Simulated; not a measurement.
# Hf4Si4Se4, a composed functional: a self-consistent calculation at fixed positions

Program: an electronic-structure code (development build), plane waves with its own PAW datasets. The cell is strained, with displaced atoms. It was generated, and needn't be a real material.

## Input

Lengths are in Å, energies in eV and positions fractional. Keys for the starting density, mixing and convergence are left out.

```yaml
crystal:
  lattice:
    - [7.301608, -0.098897, -0.021327]
    - [-0.049449, 3.705721, -0.027274]
    - [3.626363, -0.111962, 8.500558]
  atoms:
    - { symbol: Hf, position: [0.376045, 0.484401, 0.257837] }
    - { symbol: Hf, position: [0.871302, 0.49872, 0.258624] }
    - { symbol: Hf, position: [0.37232, 0.979688, 0.748929] }
    - { symbol: Hf, position: [0.909223, 0.031769, 0.72327] }
    - { symbol: Si, position: [0.981636, 0.035917, 0.977752] }
    - { symbol: Si, position: [0.504171, 0.990096, 0.986756] }
    - { symbol: Si, position: [0.249422, 0.580077, 0.995498] }
    - { symbol: Si, position: [0.764108, 0.488723, 0.015701] }
    - { symbol: Se, position: [0.198092, 0.554084, 0.611546] }
    - { symbol: Se, position: [0.665824, 0.513316, 0.612636] }
    - { symbol: Se, position: [0.060365, 0.990337, 0.38799] }
    - { symbol: Se, position: [0.603954, 0.987591, 0.38603] }
kpoints:
  mp_grid: { grid: [3, 5, 2], shift: [0.0, 0.0, 0.0] }
magnetization:
  spin_polarized: false
scf:
  occupations: { method: gaussian, width: 0.0944 }
  lower_state_search: "off"
hamiltonian:
  pseudopotentials: { kind: paw }
  xc: { exchange: r2scan, correlation: pbesol }
basis:
  ecutwfc: 500
```

## Result

- Free energy: -87492.4078 eV per cell, -7291.0340 eV per atom (its zero depends on the PAW datasets)
- Energy extrapolated to zero smearing: -87492.4032 eV per cell
- Valence electrons: 184
- k-points at the start of the run: 16
- Spin: not polarised

Electrons near each atom are the smooth valence density's integral over a sphere (radii in Å: Hf 1.40, Si 1.40, Se 1.40). The spheres may overlap, only waves up to 11 Å⁻¹ are summed, and the values aren't ionic charges.

| Atom | Electrons |
|---|---|
| Hf 1 | 23.74 |
| Hf 2 | 23.97 |
| Hf 3 | 24.02 |
| Hf 4 | 23.87 |
| Si 5 | 3.64 |
| Si 6 | 3.43 |
| Si 7 | 3.52 |
| Si 8 | 3.60 |
| Se 9 | 15.34 |
| Se 10 | 15.23 |
| Se 11 | 15.26 |
| Se 12 | 15.30 |

Long-wave Fourier components of the smooth valence density, as its integral over the cell times exp(-iG·r), in electrons:

| h k l | d, Å | Re | Im |
|---|---|---|---|
| 0 0 1 | 8.510 | -39.0 | 0.14 |
| 1 0 0 | 6.723 | 2.48 | -1.04 |
| 1 0 1 | 6.694 | 5.73 | -2.48 |
| 1 0 -1 | 4.493 | -9.87 | -3.82 |
| 1 0 2 | 4.466 | -1.60 | 3.00 |
| 0 0 2 | 4.255 | -65.2 | -2.13 |
| 0 1 0 | 3.704 | 0.44 | 3.85 |
| 2 0 1 | 3.650 | 1.90 | 15.2 |
| 0 1 -1 | 3.415 | 1.31 | -48.3 |
| 0 1 1 | 3.378 | -4.36 | 40.2 |
| 2 0 0 | 3.362 | 2.97 | 36.4 |
| 2 0 2 | 3.347 | -2.78 | -51.9 |
| 1 -1 1 | 3.284 | -5.04 | -7.44 |
| 1 -1 0 | 3.271 | 0.62 | 2.47 |

This state isn't known to be the ground state.
